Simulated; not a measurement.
# Pt2Zn2, PBEsol: a self-consistent calculation at fixed positions

Program: an electronic-structure code (development build), plane waves with its own PAW datasets. The cell is strained, with displaced atoms. It was generated, and needn't be a real material.

## Input

Lengths are in Å, energies in eV and positions fractional. Keys for the starting density, mixing and convergence are left out.

```yaml
crystal:
  lattice:
    - [5.775604, 0.025675, -0.283314]
    - [0.012838, 2.903114, -0.015246]
    - [-0.173609, -0.018685, 3.405626]
  atoms:
    - { symbol: Pt, position: [0.068018, 0.024606, 0.004413] }
    - { symbol: Pt, position: [0.511926, 0.971573, 0.968417] }
    - { symbol: Zn, position: [0.276337, 0.556485, 0.465226] }
    - { symbol: Zn, position: [0.765755, 0.424317, 0.534721] }
kpoints:
  mp_grid: { grid: [3, 6, 5], shift: [0.0, 0.5, 0.0] }
magnetization:
  spin_polarized: false
scf:
  occupations: { method: fermi_dirac }
  lower_state_search: "off"
hamiltonian:
  pseudopotentials: { kind: paw }
  xc: pbesol
basis:
  ecutwfc: 420
```

## Result

- Free energy: -31330.7326 eV per cell, -7832.6831 eV per atom (its zero depends on the PAW datasets)
- Energy extrapolated to zero smearing: -31330.7214 eV per cell
- Valence electrons: 60
- k-points at the start of the run: 45
- Spin: not polarised

Electrons near each atom are the smooth valence density's integral over a sphere (radii in Å: Pt 1.40, Zn 1.40). The spheres may overlap, only waves up to 11 Å⁻¹ are summed, and the values aren't ionic charges.

| Atom | Electrons |
|---|---|
| Pt 1 | 17.18 |
| Pt 2 | 17.17 |
| Zn 3 | 11.98 |
| Zn 4 | 11.42 |

Long-wave Fourier components of the smooth valence density, as its integral over the cell times exp(-iG·r), in electrons:

| h k l | d, Å | Re | Im |
|---|---|---|---|
| 1 0 0 | 5.753 | -2.05 | -5.20 |
| 0 0 1 | 3.393 | 6.33 | 2.04 |
| 1 0 -1 | 3.059 | 3.77 | -1.84 |
| 0 1 0 | 2.903 | 5.63 | -0.66 |
| 2 0 0 | 2.877 | 1.28 | -5.15 |
| 1 0 1 | 2.803 | -3.92 | -5.35 |
| 1 1 0 | 2.600 | 5.22 | -6.60 |
| 1 -1 0 | 2.583 | -5.70 | 0.92 |
| 2 0 -1 | 2.311 | 26.1 | -12.2 |
| 0 1 -1 | 2.217 | 26.0 | -0.43 |
| 0 1 1 | 2.195 | 27.5 | 2.19 |
| 1 1 -1 | 2.120 | -9.29 | -2.45 |
| 2 0 1 | 2.094 | 23.8 | -8.36 |
| 1 -1 -1 | 2.092 | 2.60 | 0.91 |

This state isn't known to be the ground state.
